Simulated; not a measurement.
# Rb3F6Tl, CAM-B3LYP: a self-consistent calculation at fixed positions

Program: an electronic-structure code (development build), plane waves with its own PAW datasets. The cell matches entry 1529657 of the Crystallography Open Database, at 0.982 times its volume per atom.

## Input

Lengths are in Å, energies in eV and positions fractional. Keys for the starting density, mixing and convergence are left out.

```yaml
crystal:
  lattice:
    - [0.0, 6.490644, 0.0]
    - [6.490644, 0.0, 0.0]
    - [3.245322, 3.245322, -4.686583]
  atoms:
    - { symbol: Rb, position: [0.5, 0.5, 0.0] }
    - { symbol: F, position: [0.21, 0.21, 0.58] }
    - { symbol: F, position: [0.79, 0.79, 0.42] }
    - { symbol: Rb, position: [0.75, 0.25, 0.5] }
    - { symbol: Rb, position: [0.25, 0.75, 0.5] }
    - { symbol: F, position: [0.0, 0.29, 0.0] }
    - { symbol: F, position: [0.29, 0.0, 0.0] }
    - { symbol: F, position: [0.0, 0.71, 0.0] }
    - { symbol: F, position: [0.71, 0.0, 0.0] }
    - { symbol: Tl, position: [0.0, 0.0, 0.0] }
kpoints:
  mp_grid: { grid: [2, 2, 3], shift: [0, 0, 0] }
magnetization:
  spin_polarized: false
scf:
  occupations: { method: fermi_dirac }
hamiltonian:
  pseudopotentials: { kind: paw }
  xc: cam_b3lyp
basis:
  ecutwfc: 420
```

## Result

The hybrid ran on the mesh above. Its free energy and density were then corrected to a 4×4×4 mesh, by adding the change that a BLYP run showed between the two meshes.

- Free energy: -26191.0376 eV per cell, -2619.1038 eV per atom (its zero depends on the PAW datasets)
- Valence electrons: 82
- k-points at the start of the run: 6
- Spin: not polarised

Electrons near each atom are the smooth valence density's integral over a sphere (radii in Å: Rb 1.40, F 0.96, Tl 1.40). The spheres may overlap, only waves up to 11 Å⁻¹ are summed, and the values aren't ionic charges.

| Atom | Electrons |
|---|---|
| Rb 1 | 7.43 |
| F 2 | 6.79 |
| F 3 | 6.79 |
| Rb 4 | 7.47 |
| Rb 5 | 7.47 |
| F 6 | 6.84 |
| F 7 | 6.84 |
| F 8 | 6.84 |
| F 9 | 6.84 |
| Tl 10 | 12.79 |

Long-wave Fourier components of the smooth valence density, as its integral over the cell times exp(-iG·r), in electrons:

| h k l | d, Å | Re | Im |
|---|---|---|---|
| 0 1 0 | 5.336 | 16.8 | 0.00 |
| 0 1 1 | 5.336 | 16.8 | 0.00 |
| 1 0 0 | 5.336 | 16.8 | 0.00 |
| 1 0 1 | 5.336 | 16.8 | 0.00 |
| 0 0 1 | 4.687 | 17.9 | 0.00 |
| 1 1 1 | 4.590 | 9.67 | 0.00 |
| 1 -1 0 | 4.590 | 9.67 | 0.00 |
| 1 1 0 | 3.279 | 5.32 | 0.00 |
| 1 1 2 | 3.279 | 5.32 | 0.00 |
| 1 -1 1 | 3.279 | 5.32 | 0.00 |
| 1 -1 -1 | 3.279 | 5.32 | 0.00 |
| 0 2 1 | 3.245 | 34.4 | 0.00 |
| 2 0 1 | 3.245 | 34.4 | 0.00 |
| 0 1 2 | 2.815 | 3.37 | 0.00 |

This state isn't known to be the ground state.
